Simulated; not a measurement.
# HoFe6Se8, r2SCAN: a self-consistent calculation at fixed positions

Program: an electronic-structure code (development build), plane waves with its own PAW datasets. The cell is a known structure type with other elements put in, at an estimated volume. It was generated, and needn't be a real material.

## Input

Lengths are in Å, energies in eV and positions fractional. Keys for the starting density, mixing and convergence are left out.

```yaml
crystal:
  lattice:
    - [4.666011, 2.69392, 3.874291]
    - [-4.666011, 2.69392, 3.874291]
    - [0.0, -5.38785, 3.874291]
  atoms:
    - { symbol: Ho, position: [0.0, 0.0, 0.0] }
    - { symbol: Fe, position: [0.42039, 0.22306, 0.56021] }
    - { symbol: Fe, position: [0.56021, 0.42039, 0.22306] }
    - { symbol: Fe, position: [0.22306, 0.56021, 0.42039] }
    - { symbol: Fe, position: [0.57961, 0.77694, 0.43979] }
    - { symbol: Fe, position: [0.43979, 0.57961, 0.77694] }
    - { symbol: Fe, position: [0.77694, 0.43979, 0.57961] }
    - { symbol: Se, position: [0.1274, 0.3688, 0.7536] }
    - { symbol: Se, position: [0.7536, 0.1274, 0.3688] }
    - { symbol: Se, position: [0.3688, 0.7536, 0.1274] }
    - { symbol: Se, position: [0.8726, 0.6312, 0.2464] }
    - { symbol: Se, position: [0.2464, 0.8726, 0.6312] }
    - { symbol: Se, position: [0.6312, 0.2464, 0.8726] }
    - { symbol: Se, position: [0.2377, 0.2377, 0.2377] }
    - { symbol: Se, position: [0.7623, 0.7623, 0.7623] }
kpoints:
  mp_grid: { grid: [3, 3, 3], shift: [0.5, 0.5, 0.5] }
magnetization:
  spin_polarized: false
scf:
  occupations: { method: fermi_dirac }
  lower_state_search: standard
hamiltonian:
  pseudopotentials: { kind: paw }
  xc: r2scan
basis:
  ecutwfc: 500
```

## Result

- Free energy: -82069.4860 eV per cell, -5471.2991 eV per atom (its zero depends on the PAW datasets)
- Energy extrapolated to zero smearing: -82068.9572 eV per cell
- Valence electrons: 245
- k-points at the start of the run: 6
- Spin: not polarised

Electrons near each atom are the smooth valence density's integral over a sphere (radii in Å: Ho 1.40, Fe 1.40, Se 1.40). The spheres may overlap, only waves up to 11 Å⁻¹ are summed, and the values aren't ionic charges.

| Atom | Electrons |
|---|---|
| Ho 1 | 18.88 |
| Fe 2 | 15.57 |
| Fe 3 | 15.57 |
| Fe 4 | 15.57 |
| Fe 5 | 15.57 |
| Fe 6 | 15.57 |
| Fe 7 | 15.57 |
| Se 8 | 15.04 |
| Se 9 | 15.04 |
| Se 10 | 15.04 |
| Se 11 | 15.04 |
| Se 12 | 15.04 |
| Se 13 | 15.04 |
| Se 14 | 15.10 |
| Se 15 | 15.10 |

Long-wave Fourier components of the smooth valence density, as its integral over the cell times exp(-iG·r), in electrons:

| h k l | d, Å | Re | Im |
|---|---|---|---|
| 0 0 1 | 6.635 | -26.3 | 0.00 |
| 0 1 0 | 6.635 | -26.3 | 0.00 |
| 1 0 0 | 6.635 | -26.3 | 0.00 |
| 1 0 1 | 4.718 | 18.4 | 0.00 |
| 0 1 1 | 4.718 | 18.4 | 0.00 |
| 1 1 0 | 4.718 | 18.4 | 0.00 |
| 1 -1 0 | 4.666 | 18.4 | 0.00 |
| 0 1 -1 | 4.666 | 18.4 | 0.00 |
| 1 0 -1 | 4.666 | 18.4 | 0.00 |
| 1 1 1 | 3.874 | 32.1 | 0.00 |
| 1 -1 1 | 3.817 | 22.9 | 0.00 |
| 1 -1 -1 | 3.817 | 22.9 | 0.00 |
| 1 1 -1 | 3.817 | 22.9 | 0.00 |
| 0 0 2 | 3.318 | -26.2 | 0.00 |

This state isn't known to be the ground state.
